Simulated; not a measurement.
# MnCl, PBE0: a self-consistent calculation at fixed positions

Program: an electronic-structure code (development build), plane waves with its own PAW datasets. The cell is a known structure type with other elements put in, then strained and with its atoms displaced. It was generated, and needn't be a real material.

## Input

Lengths are in Å, energies in eV and positions fractional. Keys for the starting density, mixing and convergence are left out.

```yaml
crystal:
  lattice:
    - [-0.004343, 2.647376, 2.641239]
    - [2.651382, -0.002557, 2.639453]
    - [2.652937, 2.647146, -0.004113]
  atoms:
    - { symbol: Mn, position: [0.498579, 0.506459, 0.49445], spin: 4.5 }
    - { symbol: Cl, position: [0.014795, 0.987661, 0.002269] }
kpoints:
  mp_grid: { grid: [6, 6, 6], shift: [0, 0, 0] }
magnetization:
  spin_polarized: true
scf:
  occupations: { method: fermi_dirac, width: 0.0226 }
hamiltonian:
  pseudopotentials: { kind: paw }
  xc: pbe0
basis:
  ecutwfc: 420
```

## Result

- Free energy: -4978.9466 eV per cell, -2489.4733 eV per atom (its zero depends on the PAW datasets)
- Energy extrapolated to zero smearing: -4978.9466 eV per cell
- Valence electrons: 22
- k-points at the start of the run: 112
- Spin: collinear
- Total spin moment of the cell: about 4.2 μB

Electrons near each atom are the smooth valence density's integral over a sphere (radii in Å: Mn 1.40, Cl 1.28). The spheres may overlap, only waves up to 11 Å⁻¹ are summed, and the values aren't ionic charges. The spin moments are the program's own, from other spheres that don't overlap.

| Atom | Electrons | Spin moment, μB |
|---|---|---|
| Mn 1 | 13.98 | 3.87 |
| Cl 2 | 6.30 | 0.06 |

Long-wave Fourier components of the smooth valence density, as its integral over the cell times exp(-iG·r), in electrons:

| h k l | d, Å | Re | Im |
|---|---|---|---|
| 1 0 0 | 3.061 | -7.02 | -0.44 |
| 0 0 1 | 3.060 | -7.00 | -0.42 |
| 0 1 0 | 3.058 | -7.01 | 0.72 |
| 1 1 1 | 3.054 | -6.90 | -0.14 |
| 0 1 1 | 2.654 | 12.5 | 0.12 |
| 1 0 1 | 2.648 | 12.5 | 0.13 |
| 1 1 0 | 2.642 | 12.5 | -0.35 |
| 1 -1 0 | 1.876 | 8.37 | 0.18 |
| 1 0 -1 | 1.875 | 8.38 | -0.28 |
| 1 1 2 | 1.874 | 8.18 | 0.22 |
| 0 1 -1 | 1.871 | 8.34 | -0.45 |
| 1 2 1 | 1.871 | 8.15 | -0.22 |
| 2 1 1 | 1.870 | 8.14 | -0.04 |
| 1 -1 -1 | 1.601 | -5.60 | -0.15 |

This state isn't known to be the ground state.
